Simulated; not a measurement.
# Ge16Ca8Be16, a composed functional: a self-consistent calculation at fixed positions

Program: an electronic-structure code (development build), plane waves with its own PAW datasets. The cell is a slab in vacuum. It was generated, and needn't be a real material.

## Input

Lengths are in Å, energies in eV and positions fractional. Keys for the starting density, mixing and convergence are left out.

```yaml
crystal:
  lattice:
    - [4.049225, 0.0, 0.0]
    - [-0.010464, -4.081356, 0.0]
    - [0.0, 0.0, 55.61345896]
  atoms:
    - { symbol: Ge, position: [0.25163, 0.265853, 0.31183546] }
    - { symbol: Ge, position: [0.308704, 0.187787, 0.49436656] }
    - { symbol: Ge, position: [0.193168, 0.213354, 0.67212452] }
    - { symbol: Ge, position: [0.193923, 0.163742, 0.8471593] }
    - { symbol: Ge, position: [0.838648, 0.709899, 0.17661018] }
    - { symbol: Ge, position: [0.741079, 0.620528, 0.35794948] }
    - { symbol: Ge, position: [0.709088, 0.718742, 0.54255337] }
    - { symbol: Ge, position: [0.788534, 0.668054, 0.71504658] }
    - { symbol: Ca, position: [0.301602, 0.251823, 0.204135] }
    - { symbol: Ca, position: [0.231558, 0.184625, 0.37618308] }
    - { symbol: Ca, position: [0.24755, 0.248973, 0.55611855] }
    - { symbol: Ca, position: [0.244172, 0.305216, 0.73512153] }
    - { symbol: Ca, position: [0.706689, 0.703746, 0.29215749] }
    - { symbol: Ca, position: [0.70138, 0.74039, 0.46786547] }
    - { symbol: Ca, position: [0.802482, 0.767911, 0.6511914] }
    - { symbol: Ca, position: [0.76178, 0.667044, 0.82910477] }
    - { symbol: Be, position: [0.243142, 0.298557, 0.26343664] }
    - { symbol: Be, position: [0.222956, 0.230749, 0.44283323] }
    - { symbol: Be, position: [0.248307, 0.170012, 0.6238296] }
    - { symbol: Be, position: [0.23973, 0.277438, 0.80157066] }
    - { symbol: Be, position: [0.757834, 0.779176, 0.21886412] }
    - { symbol: Be, position: [0.731472, 0.727176, 0.40071528] }
    - { symbol: Be, position: [0.693615, 0.7786, 0.58721712] }
    - { symbol: Be, position: [0.688489, 0.632127, 0.75830313] }
    - { symbol: Ge, position: [0.291112, 0.799031, 0.23789001] }
    - { symbol: Ge, position: [0.281351, 0.710359, 0.42554733] }
    - { symbol: Ge, position: [0.224364, 0.737232, 0.60113621] }
    - { symbol: Ge, position: [0.30243, 0.679541, 0.78543603] }
    - { symbol: Ge, position: [0.709783, 0.259612, 0.24395717] }
    - { symbol: Ge, position: [0.759267, 0.228143, 0.42683628] }
    - { symbol: Ge, position: [0.725602, 0.273936, 0.5985617] }
    - { symbol: Ge, position: [0.758872, 0.159849, 0.78042215] }
    - { symbol: Be, position: [0.302665, 0.832916, 0.1528407] }
    - { symbol: Be, position: [0.218314, 0.728147, 0.3321334] }
    - { symbol: Be, position: [0.246065, 0.680193, 0.51354196] }
    - { symbol: Be, position: [0.206814, 0.775224, 0.69425198] }
    - { symbol: Be, position: [0.688983, 0.192467, 0.15822792] }
    - { symbol: Be, position: [0.765143, 0.263618, 0.33883659] }
    - { symbol: Be, position: [0.733447, 0.204894, 0.51347269] }
    - { symbol: Be, position: [0.72871, 0.190203, 0.6966525] }
kpoints:
  mp_grid: { grid: [5, 5, 1], shift: [0.5, 0.5, 0.0] }
magnetization:
  spin_polarized: false
scf:
  occupations: { method: gaussian, width: 0.2998 }
  lower_state_search: "off"
hamiltonian:
  pseudopotentials: { kind: paw }
  xc: { exchange: { b88: 0.31, slater: 0.69 }, correlation: pbe }
efield:
  axis: 3
  dipole_correction: true
basis:
  ecutwfc: 420
```

## Result

- Free energy: -83088.2411 eV per cell, -2077.2060 eV per atom (its zero depends on the PAW datasets)
- Energy extrapolated to zero smearing: -83087.9821 eV per cell
- Valence electrons: 336
- k-points at the start of the run: 13
- Spin: not polarised

Electrons near each atom are the smooth valence density's integral over a sphere (radii in Å: Ge 1.40, Ca 1.40, Be 1.31). The spheres may overlap, only waves up to 11 Å⁻¹ are summed, and the values aren't ionic charges.

| Atom | Electrons |
|---|---|
| Ge 1 | 13.09 |
| Ge 2 | 13.20 |
| Ge 3 | 13.11 |
| Ge 4 | 12.63 |
| Ge 5 | 13.04 |
| Ge 6 | 13.32 |
| Ge 7 | 12.97 |
| Ge 8 | 13.30 |
| Ca 9 | 8.65 |
| Ca 10 | 8.49 |
| Ca 11 | 8.57 |
| Ca 12 | 8.65 |
| Ca 13 | 8.48 |
| Ca 14 | 8.52 |
| Ca 15 | 8.52 |
| Ca 16 | 8.47 |
| Be 17 | 1.89 |
| Be 18 | 2.21 |
| Be 19 | 1.83 |
| Be 20 | 2.37 |
| Be 21 | 2.10 |
| Be 22 | 1.84 |
| Be 23 | 2.50 |
| Be 24 | 2.01 |
| Ge 25 | 13.21 |
| Ge 26 | 13.14 |
| Ge 27 | 13.21 |
| Ge 28 | 13.23 |
| Ge 29 | 13.18 |
| Ge 30 | 13.12 |
| Ge 31 | 13.15 |
| Ge 32 | 13.02 |
| Be 33 | 1.46 |
| Be 34 | 1.85 |
| Be 35 | 1.77 |
| Be 36 | 2.08 |
| Be 37 | 1.61 |
| Be 38 | 2.33 |
| Be 39 | 1.92 |
| Be 40 | 1.95 |

Long-wave Fourier components of the smooth valence density, as its integral over the cell times exp(-iG·r), in electrons:

| h k l | d, Å | Re | Im |
|---|---|---|---|
| 0 0 1 | 55.614 | -116 | 7.59 |
| 0 0 2 | 27.807 | -73.5 | 6.75 |
| 0 0 3 | 18.538 | -26.2 | 5.38 |
| 0 0 4 | 13.903 | 18.1 | -5.12 |
| 0 0 5 | 11.123 | 46.5 | -11.4 |
| 0 0 6 | 9.269 | -4.16 | -4.19 |
| 0 0 7 | 7.945 | 4.23 | 2.09 |
| 0 0 8 | 6.952 | -20.7 | 15.2 |
| 0 0 9 | 6.179 | 5.95 | -5.31 |
| 0 0 10 | 5.561 | -2.14 | -4.36 |
| 0 0 11 | 5.056 | -26.1 | 23.8 |
| 0 0 12 | 4.635 | 20.3 | -25.1 |
| 0 0 13 | 4.278 | 18.0 | -8.61 |
| 0 1 0 | 4.081 | -11.2 | -3.40 |

This state isn't known to be the ground state.
